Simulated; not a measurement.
# Zn6P4, r2SCAN: a self-consistent calculation at fixed positions

Program: an electronic-structure code (development build), plane waves with its own PAW datasets. The cell is strained, with displaced atoms. It was generated, and needn't be a real material.

## Input

Lengths are in Å, energies in eV and positions fractional. Keys for the starting density, mixing and convergence are left out.

```yaml
crystal:
  lattice:
    - [5.611298, 0.051272, -0.017533]
    - [0.051272, 5.338535, 0.049388]
    - [-0.017533, 0.049388, 5.640373]
  atoms:
    - { symbol: Zn, position: [0.002494, 0.494887, 0.500648] }
    - { symbol: Zn, position: [0.009344, 0.506433, 0.99693] }
    - { symbol: Zn, position: [0.499411, 0.99854, 0.504896] }
    - { symbol: Zn, position: [0.997383, 0.994589, 0.50867] }
    - { symbol: Zn, position: [0.490869, 0.999817, 0.002129] }
    - { symbol: Zn, position: [0.513468, 0.491932, 0.004494] }
    - { symbol: P, position: [0.258541, 0.24663, 0.254232] }
    - { symbol: P, position: [0.248508, 0.747843, 0.745314] }
    - { symbol: P, position: [0.74797, 0.74687, 0.236863] }
    - { symbol: P, position: [0.753641, 0.242026, 0.750966] }
kpoints:
  mp_grid: { grid: [3, 4, 3], shift: [0.5, 0.5, 0.5] }
magnetization:
  spin_polarized: false
scf:
  occupations: { method: cold, width: 0.0268 }
  lower_state_search: "off"
hamiltonian:
  pseudopotentials: { kind: paw }
  xc: r2scan
basis:
  ecutwfc: 500
```

## Result

- Free energy: -22991.1013 eV per cell, -2299.1101 eV per atom (its zero depends on the PAW datasets)
- Energy extrapolated to zero smearing: -22991.1013 eV per cell
- Valence electrons: 92
- k-points at the start of the run: 18
- Spin: not polarised

Electrons near each atom are the smooth valence density's integral over a sphere (radii in Å: Zn 1.40, P 1.39). The spheres may overlap, only waves up to 11 Å⁻¹ are summed, and the values aren't ionic charges.

| Atom | Electrons |
|---|---|
| Zn 1 | 11.50 |
| Zn 2 | 11.48 |
| Zn 3 | 11.50 |
| Zn 4 | 11.54 |
| Zn 5 | 11.57 |
| Zn 6 | 11.55 |
| P 7 | 4.83 |
| P 8 | 4.84 |
| P 9 | 4.81 |
| P 10 | 4.80 |

Long-wave Fourier components of the smooth valence density, as its integral over the cell times exp(-iG·r), in electrons:

| h k l | d, Å | Re | Im |
|---|---|---|---|
| 0 0 1 | 5.640 | 0.14 | 0.71 |
| 1 0 0 | 5.611 | -0.10 | -0.35 |
| 0 1 0 | 5.337 | 0.16 | 0.02 |
| 1 0 -1 | 3.990 | -18.9 | -1.00 |
| 1 0 1 | 3.965 | -18.8 | 1.30 |
| 0 1 1 | 3.912 | -18.8 | 0.86 |
| 1 1 0 | 3.904 | -18.7 | 0.40 |
| 0 1 -1 | 3.842 | -18.6 | -0.80 |
| 1 -1 0 | 3.831 | -18.7 | -1.34 |
| 1 1 1 | 3.223 | -0.29 | 8.21 |
| 1 1 -1 | 3.197 | 0.06 | -8.33 |
| 1 -1 -1 | 3.195 | 0.49 | 6.62 |
| 1 -1 1 | 3.144 | -0.25 | -9.93 |
| 0 0 2 | 2.820 | 42.5 | -2.11 |

This state isn't known to be the ground state.
